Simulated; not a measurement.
# Pb2I2F2, r2SCAN: a self-consistent calculation at fixed positions

Program: an electronic-structure code (development build), plane waves with its own PAW datasets. The cell matches entry 2200401 of the Crystallography Open Database, at 1.008 times its volume per atom.

## Input

Lengths are in Å, energies in eV and positions fractional. Keys for the starting density, mixing and convergence are left out.

```yaml
crystal:
  lattice:
    - [4.24881445, 0.0, 0.0]
    - [0.0, 4.24881445, 0.0]
    - [0.0, 0.0, 8.82370489]
  atoms:
    - { symbol: Pb, position: [0.25, 0.25, 0.16392] }
    - { symbol: Pb, position: [0.75, 0.75, 0.83608] }
    - { symbol: I, position: [0.25, 0.25, 0.66297] }
    - { symbol: I, position: [0.75, 0.75, 0.33703] }
    - { symbol: F, position: [0.75, 0.25, 0.0] }
    - { symbol: F, position: [0.25, 0.75, 0.0] }
kpoints:
  mp_grid: { grid: [4, 4, 2], shift: [0.5, 0.5, 0.0] }
magnetization:
  spin_polarized: false
scf:
  occupations: { method: cold, width: 0.0997 }
  lower_state_search: "off"
hamiltonian:
  pseudopotentials: { kind: paw }
  xc: r2scan
basis:
  ecutwfc: 500
```

## Result

- Free energy: -40521.4785 eV per cell, -6753.5798 eV per atom (its zero depends on the PAW datasets)
- Energy extrapolated to zero smearing: -40521.4785 eV per cell
- Valence electrons: 76
- k-points at the start of the run: 6
- Spin: not polarised

Electrons near each atom are the smooth valence density's integral over a sphere (radii in Å: Pb 1.40, I 1.40, F 0.96). The spheres may overlap, only waves up to 11 Å⁻¹ are summed, and the values aren't ionic charges.

| Atom | Electrons |
|---|---|
| Pb 1 | 11.73 |
| Pb 2 | 11.73 |
| I 3 | 15.11 |
| I 4 | 15.11 |
| F 5 | 6.70 |
| F 6 | 6.70 |

Long-wave Fourier components of the smooth valence density, as its integral over the cell times exp(-iG·r), in electrons:

| h k l | d, Å | Re | Im |
|---|---|---|---|
| 0 0 1 | 8.824 | 10.2 | 0.00 |
| 0 0 2 | 4.412 | -8.83 | 0.00 |
| 0 1 1 | 3.828 | 5.15 | 0.00 |
| 0 1 -1 | 3.828 | -5.15 | 0.00 |
| 1 0 1 | 3.828 | 5.15 | 0.00 |
| 1 0 -1 | 3.828 | -5.15 | 0.00 |
| 0 1 2 | 3.060 | -31.6 | 0.00 |
| 0 1 -2 | 3.060 | 31.6 | 0.00 |
| 1 0 2 | 3.060 | -31.6 | 0.00 |
| 1 0 -2 | 3.060 | 31.6 | 0.00 |
| 1 1 0 | 3.004 | -24.1 | 0.00 |
| 1 -1 0 | 3.004 | 24.1 | 0.00 |
| 0 0 3 | 2.941 | 16.0 | 0.00 |
| 1 1 1 | 2.844 | 13.5 | 0.00 |

This state isn't known to be the ground state.
